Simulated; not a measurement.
# Ru2La2In4, a composed functional: a self-consistent calculation at fixed positions

Program: an electronic-structure code (development build), plane waves with its own PAW datasets. The cell is a known structure type with other elements put in, then strained and with its atoms displaced. It was generated, and needn't be a real material.

## Input

Lengths are in Å, energies in eV and positions fractional. Keys for the starting density, mixing and convergence are left out.

```yaml
crystal:
  lattice:
    - [4.415619, 0.017123, -0.035066]
    - [2.188217, -5.106439, 0.040691]
    - [0.062206, 0.090267, -8.127711]
  atoms:
    - { symbol: Ru, position: [0.781262, 0.415458, 0.75817] }
    - { symbol: Ru, position: [0.198036, 0.559046, 0.246859] }
    - { symbol: La, position: [0.052473, 0.878215, 0.747415] }
    - { symbol: La, position: [0.934228, 0.141735, 0.251922] }
    - { symbol: In, position: [0.330236, 0.321628, 0.936924] }
    - { symbol: In, position: [0.64892, 0.709021, 0.450495] }
    - { symbol: In, position: [0.649829, 0.696332, 0.062888] }
    - { symbol: In, position: [0.360877, 0.313026, 0.5583] }
kpoints:
  mp_grid: { grid: [5, 4, 3], shift: [0.0, 0.5, 0.0] }
magnetization:
  spin_polarized: false
scf:
  occupations: { method: fermi_dirac }
  lower_state_search: "off"
hamiltonian:
  pseudopotentials: { kind: paw }
  xc:
    exchange: { pbe: { weight: 1.0, kappa: 1.263, mu: 0.118 } }
    correlation: pbe
basis:
  ecutwfc: 420
```

## Result

- Free energy: -45960.7542 eV per cell, -5745.0943 eV per atom (its zero depends on the PAW datasets)
- Energy extrapolated to zero smearing: -45960.6764 eV per cell
- Valence electrons: 106
- k-points at the start of the run: 30
- Spin: not polarised

Electrons near each atom are the smooth valence density's integral over a sphere (radii in Å: Ru 1.40, La 1.40, In 1.40). The spheres may overlap, only waves up to 11 Å⁻¹ are summed, and the values aren't ionic charges.

| Atom | Electrons |
|---|---|
| Ru 1 | 15.23 |
| Ru 2 | 15.18 |
| La 3 | 8.30 |
| La 4 | 8.27 |
| In 5 | 11.64 |
| In 6 | 11.56 |
| In 7 | 11.59 |
| In 8 | 11.60 |

Long-wave Fourier components of the smooth valence density, as its integral over the cell times exp(-iG·r), in electrons:

| h k l | d, Å | Re | Im |
|---|---|---|---|
| 0 0 1 | 8.125 | 0.32 | 0.62 |
| 0 1 0 | 5.114 | -28.8 | -1.66 |
| 0 1 -1 | 4.372 | -16.3 | -0.96 |
| 0 1 1 | 4.285 | 12.4 | 0.07 |
| 1 0 0 | 4.065 | -4.21 | 0.61 |
| 0 0 2 | 4.063 | -8.45 | -0.09 |
| 1 1 0 | 4.043 | -5.69 | 1.38 |
| 1 0 1 | 3.669 | -6.11 | -1.97 |
| 1 1 1 | 3.627 | 6.65 | 2.38 |
| 1 1 -1 | 3.612 | -7.05 | -4.70 |
| 1 0 -1 | 3.602 | 9.21 | 0.71 |
| 0 1 -2 | 3.216 | 2.25 | 3.22 |
| 0 1 2 | 3.147 | 6.08 | 2.58 |
| 1 0 2 | 2.907 | -24.3 | 0.89 |

This state isn't known to be the ground state.
